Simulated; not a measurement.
# Al2S8P2, PBEsol: a self-consistent calculation at fixed positions

Program: an electronic-structure code (development build), plane waves with its own PAW datasets. The cell matches entry 1528186 of the Crystallography Open Database, at 0.987 times its volume per atom.

## Input

Lengths are in Å, energies in eV and positions fractional. Keys for the starting density, mixing and convergence are left out.

```yaml
crystal:
  lattice:
    - [5.58590298, 0.0, 0.0]
    - [0.0, 5.64564525, 0.0]
    - [0.0, 0.0, 9.0111269]
  atoms:
    - { symbol: Al, position: [0.5, 0.0, 0.5] }
    - { symbol: S, position: [0.2, 0.26, 0.125] }
    - { symbol: S, position: [0.8, 0.74, 0.125] }
    - { symbol: S, position: [0.2, 0.74, 0.875] }
    - { symbol: S, position: [0.8, 0.26, 0.875] }
    - { symbol: Al, position: [0.0, 0.0, 0.0] }
    - { symbol: S, position: [0.74, 0.8, 0.63] }
    - { symbol: S, position: [0.26, 0.2, 0.63] }
    - { symbol: S, position: [0.74, 0.2, 0.37] }
    - { symbol: S, position: [0.26, 0.8, 0.37] }
    - { symbol: P, position: [0.0, 0.5, 0.0] }
    - { symbol: P, position: [0.0, 0.0, 0.5] }
kpoints:
  mp_grid: { grid: [3, 3, 2], shift: [0.5, 0.0, 0.5] }
magnetization:
  spin_polarized: false
scf:
  occupations: { method: fermi_dirac }
  lower_state_search: "off"
hamiltonian:
  pseudopotentials: { kind: paw }
  xc: pbesol
basis:
  ecutwfc: 420
```

## Result

- Free energy: -9613.6118 eV per cell, -801.1343 eV per atom (its zero depends on the PAW datasets)
- Energy extrapolated to zero smearing: -9613.6117 eV per cell
- Valence electrons: 64
- k-points at the start of the run: 4
- Spin: not polarised

Electrons near each atom are the smooth valence density's integral over a sphere (radii in Å: Al 1.40, S 1.32, P 1.39). The spheres may overlap, only waves up to 11 Å⁻¹ are summed, and the values aren't ionic charges.

| Atom | Electrons |
|---|---|
| Al 1 | 3.35 |
| S 2 | 5.48 |
| S 3 | 5.48 |
| S 4 | 5.48 |
| S 5 | 5.48 |
| Al 6 | 3.01 |
| S 7 | 5.41 |
| S 8 | 5.41 |
| S 9 | 5.41 |
| S 10 | 5.41 |
| P 11 | 5.41 |
| P 12 | 4.93 |

Long-wave Fourier components of the smooth valence density, as its integral over the cell times exp(-iG·r), in electrons:

| h k l | d, Å | Re | Im |
|---|---|---|---|
| 0 0 1 | 9.011 | 0.52 | 0.00 |
| 0 1 0 | 5.646 | 8.26 | 0.00 |
| 1 0 0 | 5.586 | 11.8 | 0.00 |
| 0 1 1 | 4.784 | -10.7 | 0.00 |
| 0 1 -1 | 4.784 | -10.7 | 0.00 |
| 1 0 1 | 4.748 | 7.49 | 0.00 |
| 1 0 -1 | 4.748 | 7.49 | 0.00 |
| 0 0 2 | 4.506 | 7.95 | 0.00 |
| 1 1 0 | 3.971 | -0.66 | 0.00 |
| 1 -1 0 | 3.971 | -0.66 | 0.00 |
| 1 1 1 | 3.634 | -2.60 | -0.26 |
| 1 1 -1 | 3.634 | -2.60 | 0.26 |
| 1 -1 1 | 3.634 | -2.60 | 0.26 |
| 1 -1 -1 | 3.634 | -2.60 | -0.26 |

This state isn't known to be the ground state.
